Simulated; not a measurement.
# DyH2, PBEsol: a self-consistent calculation at fixed positions

Program: an electronic-structure code (development build), plane waves with its own PAW datasets. The cell is a known structure type with other elements put in, at an estimated volume. It was generated, and needn't be a real material.

## Input

Lengths are in Å, energies in eV and positions fractional. Keys for the starting density, mixing and convergence are left out.

```yaml
crystal:
  lattice:
    - [0.0, 2.610108, 2.610108]
    - [2.610108, 0.0, 2.610108]
    - [2.610108, 2.610108, 0.0]
  atoms:
    - { symbol: Dy, position: [0.0, 0.0, 0.0] }
    - { symbol: H, position: [0.25, 0.25, 0.25] }
    - { symbol: H, position: [0.75, 0.75, 0.75] }
kpoints:
  mp_grid: { grid: [6, 6, 6], shift: [0.0, 0.0, 0.0] }
magnetization:
  spin_polarized: false
scf:
  occupations: { method: gaussian, width: 0.2885 }
  lower_state_search: "off"
hamiltonian:
  pseudopotentials: { kind: paw }
  xc: pbesol
basis:
  ecutwfc: 420
```

## Result

- Free energy: -10526.4114 eV per cell, -3508.8038 eV per atom (its zero depends on the PAW datasets)
- Energy extrapolated to zero smearing: -10525.9563 eV per cell
- Valence electrons: 22
- k-points at the start of the run: 16
- Spin: not polarised

Electrons near each atom are the smooth valence density's integral over a sphere (radii in Å: Dy 1.40, H 0.66). The spheres may overlap, only waves up to 11 Å⁻¹ are summed, and the values aren't ionic charges.

| Atom | Electrons |
|---|---|
| Dy 1 | 17.93 |
| H 2 | 0.67 |
| H 3 | 0.67 |

Long-wave Fourier components of the smooth valence density, as its integral over the cell times exp(-iG·r), in electrons:

| h k l | d, Å | Re | Im |
|---|---|---|---|
| 0 0 1 | 3.014 | 12.7 | 0.00 |
| 0 1 0 | 3.014 | 12.7 | 0.00 |
| 1 0 0 | 3.014 | 12.7 | 0.00 |
| 1 1 1 | 3.014 | 12.7 | 0.00 |
| 0 1 1 | 2.610 | 10.0 | 0.00 |
| 1 0 1 | 2.610 | 10.0 | 0.00 |
| 1 1 0 | 2.610 | 10.0 | 0.00 |
| 0 1 -1 | 1.846 | 8.65 | 0.00 |
| 1 0 -1 | 1.846 | 8.65 | 0.00 |
| 1 1 2 | 1.846 | 8.65 | 0.00 |
| 1 -1 0 | 1.846 | 8.65 | 0.00 |
| 1 2 1 | 1.846 | 8.65 | 0.00 |
| 2 1 1 | 1.846 | 8.65 | 0.00 |
| 0 1 2 | 1.574 | 6.02 | 0.00 |

This state isn't known to be the ground state.
